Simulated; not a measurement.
# PbMnO3, PBE0: a self-consistent calculation at fixed positions

Program: an electronic-structure code (development build), plane waves with its own PAW datasets. The cell is a known structure type with other elements put in, at an estimated volume. It was generated, and needn't be a real material.

## Input

Lengths are in Å, energies in eV and positions fractional. Keys for the starting density, mixing and convergence are left out.

```yaml
crystal:
  lattice:
    - [3.95410421, 0.0, 0.0]
    - [0.0, 3.95410421, 0.0]
    - [0.0, 0.0, 3.95410421]
  atoms:
    - { symbol: Pb, position: [0.0, 0.0, 0.0] }
    - { symbol: Mn, position: [0.5, 0.5, 0.5], spin: 4.5 }
    - { symbol: O, position: [0.5, 0.5, 0.0] }
    - { symbol: O, position: [0.5, 0.0, 0.5] }
    - { symbol: O, position: [0.0, 0.5, 0.5] }
kpoints:
  mp_grid: { grid: [3, 3, 3], shift: [0, 0, 0] }
magnetization:
  spin_polarized: true
scf:
  occupations: { method: fermi_dirac }
hamiltonian:
  pseudopotentials: { kind: paw }
  xc: pbe0
basis:
  ecutwfc: 420
```

## Result

The hybrid ran on the mesh above. Its free energy and density were then corrected to a 5×5×5 mesh, by adding the change that a PBE run showed between the two meshes.

- Free energy: -17505.5585 eV per cell, -3501.1117 eV per atom (its zero depends on the PAW datasets)
- Valence electrons: 47
- Spin: collinear
- Total spin moment of the cell: about 3.0 μB

Electrons near each atom are the smooth valence density's integral over a sphere (radii in Å: Pb 1.40, Mn 1.40, O 0.95). The spheres may overlap, only waves up to 11 Å⁻¹ are summed, and the values aren't ionic charges. The spin moments are the program's own, from other spheres that don't overlap.

| Atom | Electrons | Spin moment, μB |
|---|---|---|
| Pb 1 | 11.68 | -0.07 |
| Mn 2 | 15.01 | 3.10 |
| O 3 | 5.66 | -0.13 |
| O 4 | 5.66 | -0.13 |
| O 5 | 5.65 | -0.16 |

Long-wave Fourier components of the smooth valence density, as its integral over the cell times exp(-iG·r), in electrons:

| h k l | d, Å | Re | Im |
|---|---|---|---|
| 0 0 1 | 3.954 | -7.43 | 0.00 |
| 0 1 0 | 3.954 | -7.43 | 0.00 |
| 1 0 0 | 3.954 | -7.43 | 0.00 |
| 0 1 1 | 2.796 | 12.3 | 0.00 |
| 0 1 -1 | 2.796 | 12.3 | 0.00 |
| 1 0 1 | 2.796 | 12.3 | 0.00 |
| 1 0 -1 | 2.796 | 12.3 | 0.00 |
| 1 1 0 | 2.796 | 12.3 | 0.00 |
| 1 -1 0 | 2.796 | 12.3 | 0.00 |
| 1 1 1 | 2.283 | 7.64 | 0.00 |
| 1 1 -1 | 2.283 | 7.64 | 0.00 |
| 1 -1 1 | 2.283 | 7.64 | 0.00 |
| 1 -1 -1 | 2.283 | 7.64 | 0.00 |
| 0 0 2 | 1.977 | 20.4 | 0.00 |

This state isn't known to be the ground state.
